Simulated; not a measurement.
# SnMnF6, r2SCAN +U: a self-consistent calculation at fixed positions

Program: an electronic-structure code (development build), plane waves with its own PAW datasets. The cell matches entry 1537431 of the Crystallography Open Database, at 0.979 times its volume per atom.

## Input

Lengths are in Å, energies in eV and positions fractional. Keys for the starting density, mixing and convergence are left out.

```yaml
crystal:
  lattice:
    - [2.68631641, 1.55094304, 4.67945394]
    - [-2.68631641, 1.55094304, 4.67945394]
    - [0.0, -3.10188608, 4.67945394]
  atoms:
    - { symbol: Sn, position: [0.0, 0.0, 0.0] }
    - { symbol: Mn, position: [0.5, 0.5, 0.5], spin: -2.83 }
    - { symbol: F, position: [0.421, 0.809, 0.019] }
    - { symbol: F, position: [0.019, 0.421, 0.809] }
    - { symbol: F, position: [0.809, 0.019, 0.421] }
    - { symbol: F, position: [0.579, 0.191, 0.981] }
    - { symbol: F, position: [0.981, 0.579, 0.191] }
    - { symbol: F, position: [0.191, 0.981, 0.579] }
kpoints:
  mp_grid: { grid: [4, 4, 4], shift: [0.0, 0.0, 0.0] }
magnetization:
  spin_polarized: true
scf:
  occupations: { method: gaussian, width: 0.0467 }
  lower_state_search: "off"
hamiltonian:
  pseudopotentials: { kind: paw }
  xc: r2scan
  hubbard:
    projectors: all-electron-ortho-atomic
    sites: [{ species: Mn, l: d, u_eff: 2.81 }]
total_charge: 1
basis:
  ecutwfc: 500
```

## Result

- Free energy: -14805.2556 eV per cell, -1850.6570 eV per atom (its zero depends on the PAW datasets)
- Valence electrons: 70
- Spin: collinear
- Total spin moment of the cell: about -4.0 μB

Electrons near each atom are the smooth valence density's integral over a sphere (radii in Å: Sn 1.40, Mn 1.40, F 0.96). The spheres may overlap, only waves up to 11 Å⁻¹ are summed, and the values aren't ionic charges. The spin moments are the program's own, from other spheres that don't overlap.

| Atom | Electrons | Spin moment, μB |
|---|---|---|
| Sn 1 | 12.38 | -0.01 |
| Mn 2 | 13.15 | -4.48 |
| F 3 | 6.63 | 0.14 |
| F 4 | 6.63 | 0.14 |
| F 5 | 6.63 | 0.14 |
| F 6 | 6.63 | 0.14 |
| F 7 | 6.63 | 0.14 |
| F 8 | 6.63 | 0.14 |

Eigenvalues of the Hubbard occupation matrices (spin up; spin down):

- Mn 2 3d: 0.01 0.01 0.01 0.03 0.03; 0.94 0.94 0.99 1.00 1.00

Long-wave Fourier components of the smooth valence density, as its integral over the cell times exp(-iG·r), in electrons:

| h k l | d, Å | Re | Im |
|---|---|---|---|
| 1 1 1 | 4.679 | -1.51 | 0.00 |
| 0 1 0 | 4.417 | 4.21 | 0.00 |
| 1 0 0 | 4.417 | 4.21 | 0.00 |
| 0 0 1 | 4.417 | 4.21 | 0.00 |
| 1 1 0 | 3.878 | 16.7 | 0.00 |
| 0 1 1 | 3.878 | 16.7 | 0.00 |
| 1 0 1 | 3.878 | 16.7 | 0.00 |
| 1 2 1 | 2.802 | 20.9 | 0.00 |
| 2 1 1 | 2.802 | 20.9 | 0.00 |
| 1 1 2 | 2.802 | 20.9 | 0.00 |
| 1 -1 0 | 2.686 | 3.28 | 0.00 |
| 0 1 -1 | 2.686 | 3.28 | 0.00 |
| 1 0 -1 | 2.686 | 3.28 | 0.00 |
| 2 2 1 | 2.404 | -6.89 | 0.00 |

This state isn't known to be the ground state.
